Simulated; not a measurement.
# Mn2N2Zn2F4, r2SCAN: a self-consistent calculation at fixed positions

Program: an electronic-structure code (development build), plane waves with its own PAW datasets. The cell is a stack of two films. It was generated, and needn't be a real material.

## Input

Lengths are in Å, energies in eV and positions fractional. Keys for the starting density, mixing and convergence are left out.

```yaml
crystal:
  lattice:
    - [3.122171, -0.000199, -5.5e-05]
    - [1.560913, 2.703987, 0.000158]
    - [-0.000195, 0.000757, 11.05852]
  atoms:
    - { symbol: Mn, position: [0.9239, 0.162447, 0.129724], spin: 4.5 }
    - { symbol: Mn, position: [0.256625, 0.483342, 0.307208], spin: -4.5 }
    - { symbol: "N", position: [0.244647, 0.505463, 0.044949], spin: 0.0 }
    - { symbol: "N", position: [0.603036, 0.839269, 0.2178], spin: 0.0 }
    - { symbol: Zn, position: [0.295955, 0.077848, 0.540569], spin: 0.0 }
    - { symbol: Zn, position: [0.608356, 0.422241, 0.835842], spin: 0.0 }
    - { symbol: F, position: [0.625489, 0.412555, 0.612652], spin: 0.0 }
    - { symbol: F, position: [0.965376, 0.731443, 0.909544], spin: 0.0 }
    - { symbol: F, position: [0.958765, 0.74094, 0.461784], spin: 0.0 }
    - { symbol: F, position: [0.294831, 0.070411, 0.761944], spin: 0.0 }
kpoints:
  mp_grid: { grid: [7, 7, 2], shift: [0.0, 0.0, 0.5] }
magnetization:
  spin_polarized: true
scf:
  occupations: { method: fermi_dirac }
hamiltonian:
  pseudopotentials: { kind: paw }
  xc: r2scan
basis:
  ecutwfc: 500
```

## Result

- Free energy: -18466.8698 eV per cell, -1846.6870 eV per atom (its zero depends on the PAW datasets)
- Energy extrapolated to zero smearing: -18466.8453 eV per cell
- Valence electrons: 92
- k-points at the start of the run: 49
- Spin: collinear
- Total spin moment of the cell: about -2.1 μB

Electrons near each atom are the smooth valence density's integral over a sphere (radii in Å: Mn 1.40, N 1.02, Zn 1.40, F 0.96). The spheres may overlap, only waves up to 11 Å⁻¹ are summed, and the values aren't ionic charges. The spin moments are the program's own, from other spheres that don't overlap.

| Atom | Electrons | Spin moment, μB |
|---|---|---|
| Mn 1 | 15.22 | 2.77 |
| Mn 2 | 14.90 | -3.48 |
| N 3 | 4.83 | -0.49 |
| N 4 | 5.08 | -0.14 |
| Zn 5 | 12.03 | 0.00 |
| Zn 6 | 12.06 | 0.00 |
| F 7 | 6.83 | 0.00 |
| F 8 | 6.87 | -0.09 |
| F 9 | 6.87 | -0.06 |
| F 10 | 6.83 | -0.01 |

Long-wave Fourier components of the smooth valence density, as its integral over the cell times exp(-iG·r), in electrons:

| h k l | d, Å | Re | Im |
|---|---|---|---|
| 0 0 1 | 11.059 | -0.28 | -4.04 |
| 0 0 2 | 5.529 | -3.85 | -1.12 |
| 0 0 3 | 3.686 | -17.6 | 6.43 |
| 0 0 4 | 2.765 | -5.38 | -17.8 |
| 0 1 0 | 2.704 | -6.58 | -8.69 |
| 1 0 0 | 2.704 | 2.08 | -7.92 |
| 1 1 0 | 2.704 | 5.21 | 4.06 |
| 0 1 1 | 2.627 | -0.39 | 0.09 |
| 1 0 -1 | 2.627 | 11.4 | 21.6 |
| 1 0 1 | 2.627 | 1.64 | -1.18 |
| 0 1 -1 | 2.627 | -4.87 | -3.54 |
| 1 1 1 | 2.626 | 21.5 | 2.62 |
| 1 1 -1 | 2.626 | -0.34 | -1.48 |
| 0 1 2 | 2.429 | -7.03 | -9.12 |

This state isn't known to be the ground state.
